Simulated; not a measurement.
# Sc4Si8, a composed functional: a self-consistent calculation at fixed positions

Program: an electronic-structure code (development build), plane waves with its own PAW datasets. The cell is strained, with displaced atoms. It was generated, and needn't be a real material.

## Input

Lengths are in Å, energies in eV and positions fractional. Keys for the starting density, mixing and convergence are left out.

```yaml
crystal:
  lattice:
    - [7.039205, 0.018628, 0.030694]
    - [-3.50347, 6.140551, 0.006699]
    - [0.016256, 0.013482, 3.729686]
  atoms:
    - { symbol: Sc, position: [0.032569, 0.043134, 0.959198] }
    - { symbol: Sc, position: [0.972916, 0.464087, 0.009119] }
    - { symbol: Sc, position: [0.484417, 0.984818, 0.955954] }
    - { symbol: Sc, position: [0.498822, 0.454758, 0.038269] }
    - { symbol: Si, position: [0.199353, 0.351799, 0.505709] }
    - { symbol: Si, position: [0.108287, 0.818501, 0.442556] }
    - { symbol: Si, position: [0.66043, 0.3499, 0.484625] }
    - { symbol: Si, position: [0.669343, 0.867571, 0.563715] }
    - { symbol: Si, position: [0.379513, 0.188623, 0.525882] }
    - { symbol: Si, position: [0.317848, 0.648294, 0.495619] }
    - { symbol: Si, position: [0.804076, 0.184301, 0.572875] }
    - { symbol: Si, position: [0.840104, 0.640554, 0.513374] }
kpoints:
  mp_grid: { grid: [3, 3, 5], shift: [0.5, 0.0, 0.5] }
magnetization:
  spin_polarized: false
scf:
  occupations: { method: methfessel_paxton, width: 0.1685 }
  lower_state_search: "off"
hamiltonian:
  pseudopotentials: { kind: paw }
  xc: { exchange: r2scan, correlation: pbe }
basis:
  ecutwfc: 500
```

## Result

- Free energy: -13660.3519 eV per cell, -1138.3627 eV per atom (its zero depends on the PAW datasets)
- Energy extrapolated to zero smearing: -13660.3538 eV per cell
- Valence electrons: 76
- k-points at the start of the run: 23
- Spin: not polarised

Electrons near each atom are the smooth valence density's integral over a sphere (radii in Å: Sc 1.40, Si 1.40). The spheres may overlap, only waves up to 11 Å⁻¹ are summed, and the values aren't ionic charges.

| Atom | Electrons |
|---|---|
| Sc 1 | 9.89 |
| Sc 2 | 10.04 |
| Sc 3 | 10.05 |
| Sc 4 | 10.17 |
| Si 5 | 4.65 |
| Si 6 | 4.52 |
| Si 7 | 5.62 |
| Si 8 | 4.27 |
| Si 9 | 4.91 |
| Si 10 | 4.42 |
| Si 11 | 4.75 |
| Si 12 | 5.01 |

Long-wave Fourier components of the smooth valence density, as its integral over the cell times exp(-iG·r), in electrons:

| h k l | d, Å | Re | Im |
|---|---|---|---|
| 0 1 0 | 6.150 | -1.48 | -7.20 |
| 1 0 0 | 6.123 | -0.93 | -0.28 |
| 1 -1 0 | 6.096 | -1.18 | -2.89 |
| 0 0 1 | 3.729 | 15.0 | 2.98 |
| 1 1 0 | 3.551 | -0.34 | -2.75 |
| 1 -2 0 | 3.535 | 0.51 | 5.52 |
| 2 -1 0 | 3.519 | 0.77 | -1.13 |
| 1 0 1 | 3.201 | -0.25 | -0.64 |
| 0 1 1 | 3.199 | 1.42 | 1.93 |
| 1 -1 1 | 3.187 | -1.92 | -1.49 |
| 0 1 -1 | 3.179 | 0.47 | -10.1 |
| 1 -1 -1 | 3.176 | 1.67 | 1.15 |
| 1 0 -1 | 3.170 | 0.91 | -1.86 |
| 0 2 0 | 3.075 | 19.3 | 4.71 |

This state isn't known to be the ground state.
